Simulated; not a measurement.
# Si2ThOs2, PBEsol: a self-consistent calculation at fixed positions

Program: an electronic-structure code (development build), plane waves with its own PAW datasets. The cell is strained, with displaced atoms. It was generated, and needn't be a real material.

## Input

Lengths are in Å, energies in eV and positions fractional. Keys for the starting density, mixing and convergence are left out.

```yaml
crystal:
  lattice:
    - [0.014487, 4.255794, -0.030869]
    - [4.177766, 0.014487, -0.009856]
    - [2.107665, 2.171279, -4.884397]
  atoms:
    - { symbol: Si, position: [0.3795, 0.389912, 0.22866] }
    - { symbol: Si, position: [0.644702, 0.638454, 0.738386] }
    - { symbol: Th, position: [0.014755, 0.993038, 0.976018] }
    - { symbol: Os, position: [0.728906, 0.251691, 0.507903] }
    - { symbol: Os, position: [0.227253, 0.734886, 0.523603] }
kpoints:
  mp_grid: { grid: [5, 5, 4], shift: [0.0, 0.0, 0.5] }
magnetization:
  spin_polarized: false
scf:
  occupations: { method: gaussian, width: 0.0328 }
  lower_state_search: "off"
hamiltonian:
  pseudopotentials: { kind: paw }
  xc: pbesol
basis:
  ecutwfc: 420
```

## Result

- Free energy: -36804.5812 eV per cell, -7360.9162 eV per atom (its zero depends on the PAW datasets)
- Energy extrapolated to zero smearing: -36804.5802 eV per cell
- Valence electrons: 52
- k-points at the start of the run: 50
- Spin: not polarised

Electrons near each atom are the smooth valence density's integral over a sphere (radii in Å: Si 1.40, Th 1.40, Os 1.40). The spheres may overlap, only waves up to 11 Å⁻¹ are summed, and the values aren't ionic charges.

| Atom | Electrons |
|---|---|
| Si 1 | 3.78 |
| Si 2 | 4.33 |
| Th 3 | 8.60 |
| Os 4 | 15.10 |
| Os 5 | 15.13 |

Long-wave Fourier components of the smooth valence density, as its integral over the cell times exp(-iG·r), in electrons:

| h k l | d, Å | Re | Im |
|---|---|---|---|
| 0 0 1 | 4.864 | -17.8 | 3.74 |
| 1 0 1 | 3.920 | 4.05 | 0.30 |
| 1 0 0 | 3.878 | 3.47 | -0.34 |
| 0 1 1 | 3.845 | 3.08 | 1.09 |
| 0 1 0 | 3.832 | 1.98 | 0.46 |
| 1 1 1 | 2.991 | -12.2 | -1.26 |
| 1 -1 0 | 2.971 | -12.2 | -2.24 |
| 1 0 2 | 2.598 | 2.02 | 0.75 |
| 0 1 2 | 2.567 | 3.96 | 0.87 |
| 1 1 2 | 2.564 | 17.7 | 0.40 |
| 1 0 -1 | 2.561 | 2.56 | -0.99 |
| 0 1 -1 | 2.556 | 4.89 | -0.22 |
| 1 -1 1 | 2.543 | 17.5 | 0.02 |
| 1 1 0 | 2.533 | 17.0 | 2.56 |

This state isn't known to be the ground state.
